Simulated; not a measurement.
# Sr2H2I2, a composed functional: a self-consistent calculation at fixed positions

Program: an electronic-structure code (development build), plane waves with its own PAW datasets. The cell is disordered. It was generated, and needn't be a real material.

## Input

Lengths are in Å, energies in eV and positions fractional. Keys for the starting density, mixing and convergence are left out.

```yaml
crystal:
  lattice:
    - [6.083783, -1.238035, 0.84179]
    - [-0.805409, 5.835587, 0.596808]
    - [-0.689738, -0.874786, 4.860143]
  atoms:
    - { symbol: Sr, position: [0.113955, 0.497759, 0.581164] }
    - { symbol: Sr, position: [0.88189, 0.875738, 0.094093] }
    - { symbol: H, position: [0.427964, 0.646618, 0.048322] }
    - { symbol: H, position: [0.672165, 0.452497, 0.488596] }
    - { symbol: I, position: [0.430282, 0.258239, 0.133829] }
    - { symbol: I, position: [0.562761, 0.023628, 0.614676] }
kpoints:
  mp_grid: { grid: [3, 3, 4], shift: [0.5, 0.5, 0.5] }
magnetization:
  spin_polarized: false
scf:
  occupations: { method: fermi_dirac }
  lower_state_search: "off"
hamiltonian:
  pseudopotentials: { kind: paw }
  xc:
    exchange: { pbe: { weight: 1.0, kappa: 0.983, mu: 0.2478 } }
    correlation: pbe
basis:
  ecutwfc: 420
```

## Result

- Free energy: -22244.3639 eV per cell, -3707.3940 eV per atom (its zero depends on the PAW datasets)
- Energy extrapolated to zero smearing: -22244.3115 eV per cell
- Valence electrons: 56
- k-points at the start of the run: 18
- Spin: not polarised

Electrons near each atom are the smooth valence density's integral over a sphere (radii in Å: Sr 1.40, H 0.66, I 1.40). The spheres may overlap, only waves up to 11 Å⁻¹ are summed, and the values aren't ionic charges.

| Atom | Electrons |
|---|---|
| Sr 1 | 7.95 |
| Sr 2 | 7.96 |
| H 3 | 0.56 |
| H 4 | 0.56 |
| I 5 | 15.10 |
| I 6 | 15.14 |

Long-wave Fourier components of the smooth valence density, as its integral over the cell times exp(-iG·r), in electrons:

| h k l | d, Å | Re | Im |
|---|---|---|---|
| 1 0 0 | 5.949 | -16.8 | 0.03 |
| 0 1 0 | 5.616 | 9.81 | -10.7 |
| 0 0 1 | 4.978 | -1.55 | -2.01 |
| 1 -1 0 | 4.923 | -4.72 | -4.33 |
| 1 0 1 | 3.845 | -2.55 | -0.86 |
| 0 1 -1 | 3.818 | 4.83 | -5.75 |
| 1 0 -1 | 3.791 | 3.43 | -2.40 |
| 0 1 1 | 3.639 | -5.69 | 1.02 |
| 1 -1 1 | 3.600 | 9.05 | -27.4 |
| 1 1 0 | 3.566 | -17.0 | 24.6 |
| 1 -1 -1 | 3.408 | 30.3 | 5.70 |
| 2 -1 0 | 3.052 | 3.83 | 7.30 |
| 2 0 0 | 2.975 | 14.2 | 0.67 |
| 1 1 -1 | 2.930 | 2.88 | 8.47 |

This state isn't known to be the ground state.
